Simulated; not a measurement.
# Li4Al4O7, r2SCAN: a self-consistent calculation at fixed positions

Program: an electronic-structure code (development build), plane waves with its own PAW datasets. The cell is a crystal's, with a point defect. It was generated, and needn't be a real material.

## Input

Lengths are in Å, energies in eV and positions fractional. Keys for the starting density, mixing and convergence are left out.

```yaml
crystal:
  lattice:
    - [5.219801, -0.243805, -0.008896]
    - [-0.243805, 5.139817, -0.032607]
    - [-0.010812, -0.03963, 6.056322]
  atoms:
    - { symbol: Li, position: [0.814817, 0.790044, 0.993757] }
    - { symbol: Li, position: [0.681831, 0.339575, 0.242827] }
    - { symbol: Li, position: [0.17964, 0.193275, 0.48792] }
    - { symbol: Li, position: [0.327413, 0.678814, 0.760985] }
    - { symbol: Al, position: [0.167159, 0.153741, 0.986506] }
    - { symbol: Al, position: [0.32039, 0.679635, 0.223197] }
    - { symbol: Al, position: [0.833929, 0.808634, 0.504087] }
    - { symbol: Al, position: [0.694855, 0.317632, 0.740554] }
    - { symbol: O, position: [0.342153, 0.277874, 0.7797] }
    - { symbol: O, position: [0.232827, 0.817169, 0.0002] }
    - { symbol: O, position: [0.678551, 0.708167, 0.278376] }
    - { symbol: O, position: [0.844664, 0.227386, 0.996773] }
    - { symbol: O, position: [0.730398, 0.667041, 0.739752] }
    - { symbol: O, position: [0.15873, 0.766125, 0.460968] }
    - { symbol: O, position: [0.328591, 0.34492, 0.220188] }
kpoints:
  mp_grid: { grid: [4, 4, 3], shift: [0.0, 0.0, 0.0] }
magnetization:
  spin_polarized: false
scf:
  occupations: { method: gaussian, width: 0.0581 }
  lower_state_search: "off"
hamiltonian:
  pseudopotentials: { kind: paw }
  xc: r2scan
basis:
  ecutwfc: 500
```

## Result

- Free energy: -6982.3880 eV per cell, -465.4925 eV per atom (its zero depends on the PAW datasets)
- Energy extrapolated to zero smearing: -6982.3880 eV per cell
- Valence electrons: 66
- k-points at the start of the run: 26
- Spin: not polarised

Electrons near each atom are the smooth valence density's integral over a sphere (radii in Å: Li 1.40, Al 1.40, O 0.95). The spheres may overlap, only waves up to 11 Å⁻¹ are summed, and the values aren't ionic charges.

| Atom | Electrons |
|---|---|
| Li 1 | 4.08 |
| Li 2 | 3.95 |
| Li 3 | 3.26 |
| Li 4 | 3.91 |
| Al 5 | 4.48 |
| Al 6 | 4.85 |
| Al 7 | 4.57 |
| Al 8 | 3.30 |
| O 9 | 5.90 |
| O 10 | 5.97 |
| O 11 | 5.92 |
| O 12 | 5.85 |
| O 13 | 5.94 |
| O 14 | 5.87 |
| O 15 | 5.89 |

Long-wave Fourier components of the smooth valence density, as its integral over the cell times exp(-iG·r), in electrons:

| h k l | d, Å | Re | Im |
|---|---|---|---|
| 0 0 1 | 6.056 | 6.97 | -1.04 |
| 1 0 0 | 5.202 | -1.82 | -4.35 |
| 0 1 0 | 5.122 | -5.39 | 5.44 |
| 1 0 -1 | 3.955 | 0.00 | 1.67 |
| 1 0 1 | 3.938 | -0.23 | 2.93 |
| 0 1 -1 | 3.937 | 1.22 | -6.67 |
| 0 1 1 | 3.886 | 2.26 | -4.71 |
| 1 -1 0 | 3.835 | 9.76 | -5.15 |
| 1 1 0 | 3.490 | 1.75 | -0.42 |
| 1 -1 1 | 3.249 | -1.67 | 3.07 |
| 1 -1 -1 | 3.230 | -5.48 | 2.95 |
| 1 1 -1 | 3.039 | 3.38 | 0.59 |
| 0 0 2 | 3.028 | -4.10 | 3.65 |
| 1 1 1 | 3.008 | 5.45 | -4.03 |

This state isn't known to be the ground state.
